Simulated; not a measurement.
# Ga16N15, r2SCAN: a self-consistent calculation at fixed positions

Program: an electronic-structure code (development build), plane waves with its own PAW datasets. The cell is a slab in vacuum. It was generated, and needn't be a real material.

## Input

Lengths are in Å, energies in eV and positions fractional. Keys for the starting density, mixing and convergence are left out.

```yaml
crystal:
  lattice:
    - [13.07599907, 0.0, 0.0]
    - [-6.53799954, 11.32414738, 0.0]
    - [0.0, 0.0, 12.0]
  atoms:
    - { symbol: Ga, position: [0.0, 0.0, 0.5], spin: 0.3333 }
    - { symbol: Ga, position: [0.0, 0.25, 0.5] }
    - { symbol: Ga, position: [0.0, 0.5, 0.5] }
    - { symbol: Ga, position: [0.0, 0.75, 0.5] }
    - { symbol: Ga, position: [0.25, 0.0, 0.5] }
    - { symbol: Ga, position: [0.25, 0.25, 0.5] }
    - { symbol: Ga, position: [0.25, 0.5, 0.5] }
    - { symbol: Ga, position: [0.25, 0.75, 0.5] }
    - { symbol: Ga, position: [0.5, 0.0, 0.5] }
    - { symbol: Ga, position: [0.5, 0.25, 0.5] }
    - { symbol: Ga, position: [0.5, 0.5, 0.5] }
    - { symbol: Ga, position: [0.5, 0.75, 0.5] }
    - { symbol: Ga, position: [0.75, 0.0, 0.5], spin: 0.3333 }
    - { symbol: Ga, position: [0.75, 0.25, 0.5] }
    - { symbol: Ga, position: [0.75, 0.5, 0.5] }
    - { symbol: Ga, position: [0.75, 0.75, 0.5], spin: 0.3333 }
    - { symbol: "N", position: [0.083333333, 0.166666667, 0.5] }
    - { symbol: "N", position: [0.083333333, 0.416666667, 0.5] }
    - { symbol: "N", position: [0.083333333, 0.666666667, 0.5] }
    - { symbol: "N", position: [0.083333333, 0.916666667, 0.5] }
    - { symbol: "N", position: [0.333333333, 0.166666667, 0.5] }
    - { symbol: "N", position: [0.333333333, 0.416666667, 0.5] }
    - { symbol: "N", position: [0.333333333, 0.666666667, 0.5] }
    - { symbol: "N", position: [0.333333333, 0.916666667, 0.5] }
    - { symbol: "N", position: [0.583333333, 0.166666667, 0.5] }
    - { symbol: "N", position: [0.583333333, 0.416666667, 0.5] }
    - { symbol: "N", position: [0.583333333, 0.666666667, 0.5] }
    - { symbol: "N", position: [0.583333333, 0.916666667, 0.5] }
    - { symbol: "N", position: [0.833333333, 0.166666667, 0.5] }
    - { symbol: "N", position: [0.833333333, 0.416666667, 0.5] }
    - { symbol: "N", position: [0.833333333, 0.666666667, 0.5] }
kpoints:
  mp_grid: { grid: [2, 2, 1], shift: [0.0, 0.0, 0.0] }
magnetization:
  spin_polarized: true
scf:
  occupations: { method: fermi_dirac }
hamiltonian:
  pseudopotentials: { kind: paw }
  xc: r2scan
basis:
  ecutwfc: 500
total_charge: 2
```

## Result

- Free energy: -66413.9772 eV per cell, -2142.3864 eV per atom (its zero depends on the PAW datasets)
- Energy extrapolated to zero smearing: -66413.8448 eV per cell
- Valence electrons: 281
- k-points at the start of the run: 2
- Spin: collinear

Electrons near each atom are the smooth valence density's integral over a sphere (radii in Å: Ga 1.40, N 1.02). The spheres may overlap, only waves up to 11 Å⁻¹ are summed, and the values aren't ionic charges. The spin moments are the program's own, from other spheres that don't overlap.

| Atom | Electrons | Spin moment, μB |
|---|---|---|
| Ga 1 | 12.24 | 0.00 |
| Ga 2 | 12.68 | 0.00 |
| Ga 3 | 12.68 | 0.00 |
| Ga 4 | 12.68 | 0.00 |
| Ga 5 | 12.67 | 0.00 |
| Ga 6 | 12.67 | 0.00 |
| Ga 7 | 12.68 | 0.00 |
| Ga 8 | 12.68 | 0.00 |
| Ga 9 | 12.67 | 0.00 |
| Ga 10 | 12.67 | 0.00 |
| Ga 11 | 12.67 | 0.00 |
| Ga 12 | 12.68 | 0.00 |
| Ga 13 | 12.24 | 0.00 |
| Ga 14 | 12.67 | 0.00 |
| Ga 15 | 12.67 | 0.00 |
| Ga 16 | 12.24 | 0.00 |
| N 17 | 4.93 | 0.01 |
| N 18 | 4.94 | 0.05 |
| N 19 | 4.94 | 0.05 |
| N 20 | 4.93 | 0.01 |
| N 21 | 4.94 | 0.05 |
| N 22 | 4.93 | 0.05 |
| N 23 | 4.94 | 0.05 |
| N 24 | 4.93 | 0.05 |
| N 25 | 4.94 | 0.05 |
| N 26 | 4.94 | 0.05 |
| N 27 | 4.93 | 0.01 |
| N 28 | 4.93 | 0.01 |
| N 29 | 4.93 | 0.01 |
| N 30 | 4.93 | 0.05 |
| N 31 | 4.93 | 0.01 |

Long-wave Fourier components of the smooth valence density, as its integral over the cell times exp(-iG·r), in electrons:

| h k l | d, Å | Re | Im |
|---|---|---|---|
| 0 0 1 | 12.000 | -274 | 0.00 |
| 0 1 0 | 11.324 | -4.35 | -2.51 |
| 1 0 0 | 11.324 | -2.51 | -4.35 |
| 1 -1 0 | 11.324 | -4.35 | -2.51 |
| 0 1 1 | 8.236 | 4.23 | 2.44 |
| 0 1 -1 | 8.236 | 4.23 | 2.44 |
| 1 0 1 | 8.236 | 2.44 | 4.23 |
| 1 0 -1 | 8.236 | 2.44 | 4.23 |
| 1 -1 1 | 8.236 | 4.23 | 2.44 |
| 1 -1 -1 | 8.236 | 4.23 | 2.44 |
| 1 -2 0 | 6.538 | -4.76 | 0.00 |
| 1 1 0 | 6.538 | 0.00 | -4.76 |
| 2 -1 0 | 6.538 | 0.00 | -4.76 |
| 0 0 2 | 6.000 | 254 | 0.00 |

This state isn't known to be the ground state.
